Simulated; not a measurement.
# BaMn2O3, a composed functional: a self-consistent calculation at fixed positions

Program: an electronic-structure code (development build), plane waves with its own PAW datasets. The cell matches entry 2002227 of the Crystallography Open Database, at 0.983 times its volume per atom.

## Input

Lengths are in Å, energies in eV and positions fractional. Keys for the starting density, mixing and convergence are left out.

```yaml
crystal:
  lattice:
    - [-5.45203146, 2.17991775, 1.76580795]
    - [5.45203146, -2.17991775, 1.76580795]
    - [5.45203146, 2.17991775, -1.76580795]
  atoms:
    - { symbol: Ba, position: [0.5, 0.5, 0.0] }
    - { symbol: Mn, position: [0.5, 0.1883, 0.6883] }
    - { symbol: Mn, position: [0.5, 0.8117, 0.3117] }
    - { symbol: O, position: [0.0, 0.203, 0.203] }
    - { symbol: O, position: [0.0, 0.797, 0.797] }
    - { symbol: O, position: [0.5, 0.0, 0.5] }
kpoints:
  mp_grid: { grid: [7, 5, 5], shift: [0.5, 0.0, 0.0] }
magnetization:
  spin_polarized: false
scf:
  occupations: { method: fermi_dirac }
  lower_state_search: "off"
hamiltonian:
  pseudopotentials: { kind: paw }
  xc: { exchange: r2scan, correlation: pbe }
basis:
  ecutwfc: 500
```

## Result

- Free energy: -15475.8997 eV per cell, -2579.3166 eV per atom (its zero depends on the PAW datasets)
- Energy extrapolated to zero smearing: -15475.7399 eV per cell
- Valence electrons: 58
- k-points at the start of the run: 88
- Spin: not polarised

Electrons near each atom are the smooth valence density's integral over a sphere (radii in Å: Ba 1.40, Mn 1.40, O 0.95). The spheres may overlap, only waves up to 11 Å⁻¹ are summed, and the values aren't ionic charges.

| Atom | Electrons |
|---|---|
| Ba 1 | 7.42 |
| Mn 2 | 14.40 |
| Mn 3 | 14.40 |
| O 4 | 5.66 |
| O 5 | 5.66 |
| O 6 | 5.66 |

Long-wave Fourier components of the smooth valence density, as its integral over the cell times exp(-iG·r), in electrons:

| h k l | d, Å | Re | Im |
|---|---|---|---|
| 1 -1 -1 | 5.452 | -15.5 | 0.00 |
| 0 0 1 | 4.048 | -5.94 | 0.00 |
| 1 -1 0 | 4.048 | -5.94 | 0.00 |
| 0 1 0 | 3.360 | 11.9 | 0.00 |
| 1 0 -1 | 3.360 | 11.9 | 0.00 |
| 1 -1 -2 | 2.792 | 10.2 | 0.00 |
| 2 -2 -1 | 2.792 | 10.2 | 0.00 |
| 0 1 -1 | 2.744 | -18.3 | 0.00 |
| 1 0 0 | 2.744 | -18.3 | 0.00 |
| 2 -2 -2 | 2.726 | 10.7 | 0.00 |
| 1 -2 -1 | 2.533 | -21.6 | 0.00 |
| 2 -1 -2 | 2.533 | -21.6 | 0.00 |
| 0 1 1 | 2.451 | 0.59 | 0.00 |
| 1 0 -2 | 2.451 | 0.59 | 0.00 |

This state isn't known to be the ground state.
